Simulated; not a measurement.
# Al2Ag2Te4, PBE: a self-consistent calculation at fixed positions

Program: an electronic-structure code (development build), plane waves with its own PAW datasets. The cell is strained, with displaced atoms. It was generated, and needn't be a real material.

## Input

Lengths are in Å, energies in eV and positions fractional. Keys for the starting density, mixing and convergence are left out.

```yaml
crystal:
  lattice:
    - [0.210371, 6.50677, -0.102929]
    - [6.369998, 0.210371, -0.032706]
    - [3.320911, 3.455271, -6.206216]
  atoms:
    - { symbol: Al, position: [0.493475, 0.499697, 0.005144] }
    - { symbol: Al, position: [0.241889, 0.752636, 0.499153] }
    - { symbol: Ag, position: [0.998377, 0.999376, 0.995826] }
    - { symbol: Ag, position: [0.74841, 0.255336, 0.499457] }
    - { symbol: Te, position: [0.370746, 0.376208, 0.751583] }
    - { symbol: Te, position: [0.604922, 0.12916, 0.256109] }
    - { symbol: Te, position: [0.872883, 0.860432, 0.754815] }
    - { symbol: Te, position: [0.130735, 0.630426, 0.249747] }
kpoints:
  mp_grid: { grid: [3, 3, 3], shift: [0.5, 0.0, 0.0] }
magnetization:
  spin_polarized: false
scf:
  occupations: { method: cold, width: 0.034 }
  lower_state_search: "off"
hamiltonian:
  pseudopotentials: { kind: paw }
  xc: pbe
basis:
  ecutwfc: 420
```

## Result

- Free energy: -44178.5465 eV per cell, -5522.3183 eV per atom (its zero depends on the PAW datasets)
- Energy extrapolated to zero smearing: -44178.5465 eV per cell
- Valence electrons: 108
- k-points at the start of the run: 14
- Spin: not polarised

Electrons near each atom are the smooth valence density's integral over a sphere (radii in Å: Al 1.40, Ag 1.40, Te 1.40). The spheres may overlap, only waves up to 11 Å⁻¹ are summed, and the values aren't ionic charges.

| Atom | Electrons |
|---|---|
| Al 1 | 1.94 |
| Al 2 | 1.93 |
| Ag 3 | 18.07 |
| Ag 4 | 18.07 |
| Te 5 | 14.16 |
| Te 6 | 14.17 |
| Te 7 | 14.18 |
| Te 8 | 14.18 |

Long-wave Fourier components of the smooth valence density, as the integral over the cell of the density times exp(-iG·r), in electrons:

| h k l | d, Å | Re | Im |
|---|---|---|---|
| 0 0 1 | 6.136 | 0.04 | 0.33 |
| 1 0 1 | 5.815 | 14.3 | -13.0 |
| 1 0 0 | 5.668 | 13.5 | 13.3 |
| 0 1 1 | 5.667 | 14.4 | 15.1 |
| 0 1 0 | 5.627 | 13.5 | -13.9 |
| 1 1 1 | 4.699 | -0.03 | -0.21 |
| 1 -1 0 | 4.403 | 0.11 | -2.97 |
| 1 1 2 | 3.784 | 30.9 | -44.0 |
| 1 1 0 | 3.680 | 28.7 | 43.8 |
| 1 -1 1 | 3.603 | 29.6 | 44.3 |
| 1 -1 -1 | 3.552 | 31.6 | -42.2 |
| 1 0 2 | 3.511 | 13.3 | 15.2 |
| 0 1 2 | 3.454 | 13.8 | -12.3 |
| 0 1 -1 | 3.427 | 14.1 | 14.1 |

This state isn't known to be the ground state.
